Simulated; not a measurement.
# PtDy2S4Al6, a composed functional: a self-consistent calculation at fixed positions

Program: an electronic-structure code (development build), plane waves with its own PAW datasets. The cell is a known structure type with other elements put in, at an estimated volume. It was generated, and needn't be a real material.

## Input

Lengths are in Å, energies in eV and positions fractional. Keys for the starting density, mixing and convergence are left out.

```yaml
crystal:
  lattice:
    - [2.16542241, 3.75061854, 0.0]
    - [-2.16542241, 3.75061854, 0.0]
    - [0.0, -2.5004127, 17.61515304]
  atoms:
    - { symbol: Pt, position: [0.0, 0.0, 0.0] }
    - { symbol: Dy, position: [0.43376, 0.43386, 0.30138] }
    - { symbol: Dy, position: [0.56624, 0.56614, 0.69862] }
    - { symbol: S, position: [0.13494, 0.13494, 0.40482] }
    - { symbol: S, position: [0.86506, 0.86506, 0.59518] }
    - { symbol: S, position: [0.73418, 0.73408, 0.20244] }
    - { symbol: S, position: [0.26582, 0.26592, 0.79756] }
    - { symbol: Al, position: [0.81488, 0.81478, 0.44454] }
    - { symbol: Al, position: [0.18512, 0.18522, 0.55546] }
    - { symbol: Al, position: [0.68186, 0.68176, 0.04548] }
    - { symbol: Al, position: [0.31814, 0.31824, 0.95452] }
    - { symbol: Al, position: [0.0499, 0.0499, 0.1497] }
    - { symbol: Al, position: [0.9501, 0.9501, 0.8503] }
kpoints:
  mp_grid: { grid: [5, 5, 1], shift: [0.5, 0.5, 0.5] }
magnetization:
  spin_polarized: false
scf:
  occupations: { method: fermi_dirac }
  lower_state_search: "off"
hamiltonian:
  pseudopotentials: { kind: paw }
  xc: { exchange: { rpw86: 0.11, slater: 0.89 }, correlation: pbe }
basis:
  ecutwfc: 420
```

## Result

- Free energy: -39380.5628 eV per cell, -3029.2741 eV per atom (its zero depends on the PAW datasets)
- Energy extrapolated to zero smearing: -39379.7410 eV per cell
- Valence electrons: 100
- k-points at the start of the run: 13
- Spin: not polarised

Electrons near each atom are the smooth valence density's integral over a sphere (radii in Å: Pt 1.40, Dy 1.40, S 1.32, Al 1.40). The spheres may overlap, only waves up to 11 Å⁻¹ are summed, and the values aren't ionic charges.

| Atom | Electrons |
|---|---|
| Pt 1 | 17.12 |
| Dy 2 | 17.81 |
| Dy 3 | 17.81 |
| S 4 | 5.24 |
| S 5 | 5.24 |
| S 6 | 5.22 |
| S 7 | 5.22 |
| Al 8 | 1.89 |
| Al 9 | 1.89 |
| Al 10 | 2.05 |
| Al 11 | 2.05 |
| Al 12 | 1.86 |
| Al 13 | 1.86 |

Long-wave Fourier components of the smooth valence density, as its integral over the cell times exp(-iG·r), in electrons:

| h k l | d, Å | Re | Im |
|---|---|---|---|
| 0 0 1 | 17.615 | 2.53 | 0.00 |
| 0 0 2 | 8.808 | -11.4 | 0.00 |
| 0 0 3 | 5.872 | 35.8 | 0.00 |
| 0 0 4 | 4.404 | 19.3 | 0.00 |
| 0 1 0 | 3.741 | -7.98 | 0.00 |
| 1 0 0 | 3.741 | -7.97 | 0.00 |
| 1 1 -1 | 3.741 | -7.97 | 0.00 |
| 0 1 -1 | 3.713 | 23.6 | 0.00 |
| 1 0 -1 | 3.713 | 23.6 | 0.00 |
| 1 1 0 | 3.713 | 23.7 | 0.00 |
| 0 1 1 | 3.608 | 9.78 | 0.00 |
| 1 0 1 | 3.608 | 9.77 | 0.00 |
| 1 1 -2 | 3.608 | 9.79 | 0.00 |
| 0 1 -2 | 3.535 | 20.1 | 0.00 |

This state isn't known to be the ground state.
